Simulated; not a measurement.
# ScV2O8K3, r2SCAN: a self-consistent calculation at fixed positions

Program: an electronic-structure code (development build), plane waves with its own PAW datasets. The cell is strained, with displaced atoms. It was generated, and needn't be a real material.

## Input

Lengths are in Å, energies in eV and positions fractional. Keys for the starting density, mixing and convergence are left out.

```yaml
crystal:
  lattice:
    - [5.72394055, 0.07004429, -0.04144788]
    - [-2.80131011, 4.85092262, -0.09774563]
    - [-0.05375036, -0.17740056, 7.5343753]
  atoms:
    - { symbol: Sc, position: [0.99343912, 0.99925301, 0.50178478] }
    - { symbol: V, position: [0.66755028, 0.33972492, 0.74582824] }
    - { symbol: V, position: [0.3316289, 0.66349264, 0.2585439] }
    - { symbol: O, position: [0.66613825, 0.33727015, 0.97263983] }
    - { symbol: O, position: [0.33675196, 0.6748776, 0.03604338] }
    - { symbol: O, position: [0.34668274, 0.16780826, 0.66220829] }
    - { symbol: O, position: [0.83879388, 0.16951888, 0.66666194] }
    - { symbol: O, position: [0.82644972, 0.66067252, 0.66873588] }
    - { symbol: O, position: [0.1614755, 0.34469726, 0.33517119] }
    - { symbol: O, position: [0.17053726, 0.83330856, 0.32876196] }
    - { symbol: O, position: [0.66025461, 0.8284926, 0.32580299] }
    - { symbol: K, position: [0.66018771, 0.33322059, 0.30750592] }
    - { symbol: K, position: [0.33191412, 0.66158207, 0.68984879] }
    - { symbol: K, position: [0.00029954, 0.99339019, 0.00403229] }
kpoints:
  mp_grid: { grid: [4, 4, 3], shift: [0.0, 0.0, 0.0] }
magnetization:
  spin_polarized: false
scf:
  occupations: { method: fermi_dirac, width: 0.0375 }
  lower_state_search: "off"
hamiltonian:
  pseudopotentials: { kind: paw }
  xc: r2scan
basis:
  ecutwfc: 500
```

## Result

- Free energy: -17168.6137 eV per cell, -1226.3295 eV per atom (its zero depends on the PAW datasets)
- Energy extrapolated to zero smearing: -17168.6137 eV per cell
- Valence electrons: 112
- k-points at the start of the run: 26
- Spin: not polarised

Electrons near each atom are the smooth valence density's integral over a sphere (radii in Å: Sc 1.40, V 1.40, O 0.95, K 1.40). The spheres may overlap, only waves up to 11 Å⁻¹ are summed, and the values aren't ionic charges.

| Atom | Electrons |
|---|---|
| Sc 1 | 9.97 |
| V 2 | 14.74 |
| V 3 | 15.14 |
| O 4 | 5.66 |
| O 5 | 5.69 |
| O 6 | 5.79 |
| O 7 | 5.77 |
| O 8 | 5.79 |
| O 9 | 5.80 |
| O 10 | 5.80 |
| O 11 | 5.80 |
| K 12 | 7.89 |
| K 13 | 7.88 |
| K 14 | 7.80 |

Long-wave Fourier components of the smooth valence density, as its integral over the cell times exp(-iG·r), in electrons:

| h k l | d, Å | Re | Im |
|---|---|---|---|
| 0 0 1 | 7.527 | -14.2 | -0.71 |
| 1 0 0 | 4.989 | -2.84 | 0.35 |
| 1 -1 0 | 4.885 | -2.29 | -0.08 |
| 0 1 0 | 4.881 | -3.45 | 0.65 |
| 1 0 -1 | 4.230 | 10.7 | 0.13 |
| 0 1 -1 | 4.187 | -22.6 | 0.91 |
| 1 -1 1 | 4.121 | 10.5 | -0.49 |
| 1 0 1 | 4.091 | -23.0 | 0.50 |
| 1 -1 -1 | 4.075 | -22.8 | -1.64 |
| 0 1 1 | 4.009 | 10.7 | 0.24 |
| 0 0 2 | 3.764 | -20.4 | -1.03 |
| 1 0 -2 | 3.058 | 17.7 | -0.04 |
| 0 1 -2 | 3.051 | 16.7 | 0.20 |
| 1 -1 2 | 2.999 | 17.2 | -0.79 |

This state isn't known to be the ground state.
